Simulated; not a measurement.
# BaTiO3, PBE: a self-consistent calculation at fixed positions

Program: an electronic-structure code (development build), plane waves with its own PAW datasets. The cell matches entry 9014668 of the Crystallography Open Database, at 0.979 times its volume per atom.

## Input

Lengths are in Å, energies in eV and positions fractional. Keys for the starting density, mixing and convergence are left out.

```yaml
crystal:
  lattice:
    - [3.96997842, 0.0, 0.0]
    - [0.0, 3.96997842, 0.0]
    - [0.0, 0.0, 3.99320976]
  atoms:
    - { symbol: Ba, position: [0.0, 0.0, 0.0] }
    - { symbol: Ti, position: [0.5, 0.5, 0.5021] }
    - { symbol: O, position: [0.5, 0.5, 0.9847] }
    - { symbol: O, position: [0.5, 0.0, 0.513] }
    - { symbol: O, position: [0.0, 0.5, 0.513] }
kpoints:
  mp_grid: { grid: [5, 5, 5], shift: [0.0, 0.0, 0.0] }
magnetization:
  spin_polarized: false
scf:
  occupations: { method: gaussian, width: 0.0173 }
  lower_state_search: "off"
hamiltonian:
  pseudopotentials: { kind: paw }
  xc: pbe
basis:
  ecutwfc: 420
```

## Result

- Free energy: -10159.4760 eV per cell, -2031.8952 eV per atom (its zero depends on the PAW datasets)
- Energy extrapolated to zero smearing: -10159.4760 eV per cell
- Valence electrons: 40
- k-points at the start of the run: 18
- Spin: not polarised

Electrons near each atom are the smooth valence density's integral over a sphere (radii in Å: Ba 1.40, Ti 1.40, O 0.95). The spheres may overlap, only waves up to 11 Å⁻¹ are summed, and the values aren't ionic charges.

| Atom | Electrons |
|---|---|
| Ba 1 | 7.46 |
| Ti 2 | 11.81 |
| O 3 | 5.72 |
| O 4 | 5.72 |
| O 5 | 5.72 |

Long-wave Fourier components of the smooth valence density, as its integral over the cell times exp(-iG·r), in electrons:

| h k l | d, Å | Re | Im |
|---|---|---|---|
| 0 0 1 | 3.993 | -8.51 | 1.47 |
| 0 1 0 | 3.970 | -8.52 | 0.00 |
| 1 0 0 | 3.970 | -8.52 | 0.00 |
| 0 1 1 | 2.815 | 5.52 | -0.52 |
| 0 1 -1 | 2.815 | 5.52 | 0.52 |
| 1 0 1 | 2.815 | 5.52 | -0.52 |
| 1 0 -1 | 2.815 | 5.52 | 0.52 |
| 1 1 0 | 2.807 | 5.47 | 0.00 |
| 1 -1 0 | 2.807 | 5.47 | 0.00 |
| 1 1 1 | 2.296 | 6.93 | -0.16 |
| 1 1 -1 | 2.296 | 6.93 | 0.16 |
| 1 -1 1 | 2.296 | 6.93 | -0.16 |
| 1 -1 -1 | 2.296 | 6.93 | 0.16 |
| 0 0 2 | 1.997 | 14.6 | -0.53 |

This state isn't known to be the ground state.
